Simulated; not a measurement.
# AuSmBi, PBE: a self-consistent calculation at fixed positions

Program: an electronic-structure code (development build), plane waves with its own PAW datasets. The system is an isolated atom, molecule or cluster in a periodic box.

## Input

Lengths are in Å, energies in eV and positions fractional. Keys for the starting density, mixing and convergence are left out.

```yaml
crystal:
  lattice:
    - [14.381407, 0.0, 0.0]
    - [0.0, 14.381407, 0.0]
    - [0.0, 0.0, 14.381407]
  atoms:
    - { symbol: Au, position: [0.5, 0.5, 0.5] }
    - { symbol: Sm, position: [0.5, 0.654750656, 0.65513193], spin: 5 }
    - { symbol: Bi, position: [0.345249344, 0.5, 0.621153774] }
kpoints:
  mp_grid: { grid: [1, 1, 1], shift: [0.0, 0.0, 0.0] }
magnetization:
  spin_polarized: true
scf:
  occupations: { method: fermi_dirac }
hamiltonian:
  pseudopotentials: { kind: paw }
  xc: pbe
basis:
  ecutwfc: 420
```

## Result

- Free energy: -33787.3735 eV per cell, -11262.4578 eV per atom (its zero depends on the PAW datasets)
- Energy extrapolated to zero smearing: -33787.1957 eV per cell
- Valence electrons: 50
- k-points at the start of the run: 1
- Spin: collinear
- Total spin moment of the cell: about 6.1 μB

Electrons near each atom are the smooth valence density's integral over a sphere (radii in Å: Au 1.40, Sm 1.40, Bi 1.40). The spheres may overlap, only waves up to 11 Å⁻¹ are summed, and the values aren't ionic charges. The spin moments are the program's own, from other spheres that don't overlap.

| Atom | Electrons | Spin moment, μB |
|---|---|---|
| Au 1 | 17.70 | 0.00 |
| Sm 2 | 13.75 | 5.97 |
| Bi 3 | 12.77 | -0.06 |

Long-wave Fourier components of the smooth valence density, as its integral over the cell times exp(-iG·r), in electrons:

| h k l | d, Å | Re | Im |
|---|---|---|---|
| 0 0 1 | 14.381 | -37.9 | 22.6 |
| 0 1 0 | 14.381 | -42.0 | 12.4 |
| 1 0 0 | 14.381 | -42.1 | -12.3 |
| 0 1 1 | 10.169 | 23.4 | -23.5 |
| 0 1 -1 | 10.169 | 43.1 | 9.85 |
| 1 0 1 | 10.169 | 40.4 | -9.10 |
| 1 0 -1 | 10.169 | 24.2 | 26.2 |
| 1 1 0 | 10.169 | 34.7 | -0.16 |
| 1 -1 0 | 10.169 | 34.5 | 23.8 |
| 1 1 1 | 8.303 | -26.3 | 10.4 |
| 1 1 -1 | 8.303 | -29.8 | -13.8 |
| 1 -1 1 | 8.303 | -45.4 | -2.82 |
| 1 -1 -1 | 8.303 | -10.5 | -26.9 |
| 0 0 2 | 7.191 | 13.1 | -26.2 |

This state isn't known to be the ground state.
